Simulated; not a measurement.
# Br6B2, PBE: a self-consistent calculation at fixed positions

Program: an electronic-structure code (development build), plane waves with its own PAW datasets. The cell is strained, with displaced atoms. It was generated, and needn't be a real material.

## Input

Lengths are in Å, energies in eV and positions fractional. Keys for the starting density, mixing and convergence are left out.

```yaml
crystal:
  lattice:
    - [6.366403, -0.017874, -0.163575]
    - [-3.198681, 5.661809, 0.23806]
    - [-0.17527, 0.193349, 6.846877]
  atoms:
    - { symbol: Br, position: [0.359741, 0.004654, 0.252006] }
    - { symbol: Br, position: [0.364996, 0.382443, 0.759194] }
    - { symbol: Br, position: [0.005142, 0.347475, 0.247342] }
    - { symbol: Br, position: [0.657244, 0.951082, 0.785609] }
    - { symbol: Br, position: [0.641727, 0.629674, 0.226245] }
    - { symbol: Br, position: [0.016207, 0.653097, 0.765493] }
    - { symbol: B, position: [0.381331, 0.684318, 0.224961] }
    - { symbol: B, position: [0.6145, 0.349642, 0.725218] }
kpoints:
  mp_grid: { grid: [3, 3, 3], shift: [0.5, 0.0, 0.5] }
magnetization:
  spin_polarized: false
scf:
  occupations: { method: fermi_dirac }
  lower_state_search: "off"
hamiltonian:
  pseudopotentials: { kind: paw }
  xc: pbe
basis:
  ecutwfc: 420
```

## Result

- Free energy: -17010.1021 eV per cell, -2126.2628 eV per atom (its zero depends on the PAW datasets)
- Energy extrapolated to zero smearing: -17010.1017 eV per cell
- Valence electrons: 48
- k-points at the start of the run: 14
- Spin: not polarised

Electrons near each atom are the smooth valence density's integral over a sphere (radii in Å: Br 1.40, B 1.15). The spheres may overlap, only waves up to 11 Å⁻¹ are summed, and the values aren't ionic charges.

| Atom | Electrons |
|---|---|
| Br 1 | 5.99 |
| Br 2 | 6.27 |
| Br 3 | 5.96 |
| Br 4 | 5.90 |
| Br 5 | 6.18 |
| Br 6 | 5.92 |
| B 7 | 2.53 |
| B 8 | 2.58 |

Long-wave Fourier components of the smooth valence density, as its integral over the cell times exp(-iG·r), in electrons:

| h k l | d, Å | Re | Im |
|---|---|---|---|
| 0 0 1 | 6.832 | 3.10 | -0.13 |
| 0 1 0 | 5.646 | -5.29 | 2.07 |
| 1 -1 0 | 5.550 | -1.67 | 1.52 |
| 1 0 0 | 5.534 | -5.60 | -0.16 |
| 0 1 1 | 4.476 | 0.46 | 0.57 |
| 1 -1 -1 | 4.468 | -1.87 | -0.29 |
| 1 0 -1 | 4.337 | 2.04 | 0.66 |
| 1 0 1 | 4.264 | -3.23 | 1.01 |
| 0 1 -1 | 4.238 | -0.41 | 2.07 |
| 1 -1 1 | 4.164 | 2.30 | 2.66 |
| 0 0 2 | 3.416 | -22.8 | 0.59 |
| 1 -2 0 | 3.244 | -6.34 | 1.05 |
| 1 1 0 | 3.235 | -6.19 | -0.37 |
| 2 -1 0 | 3.180 | -8.31 | 1.48 |

This state isn't known to be the ground state.
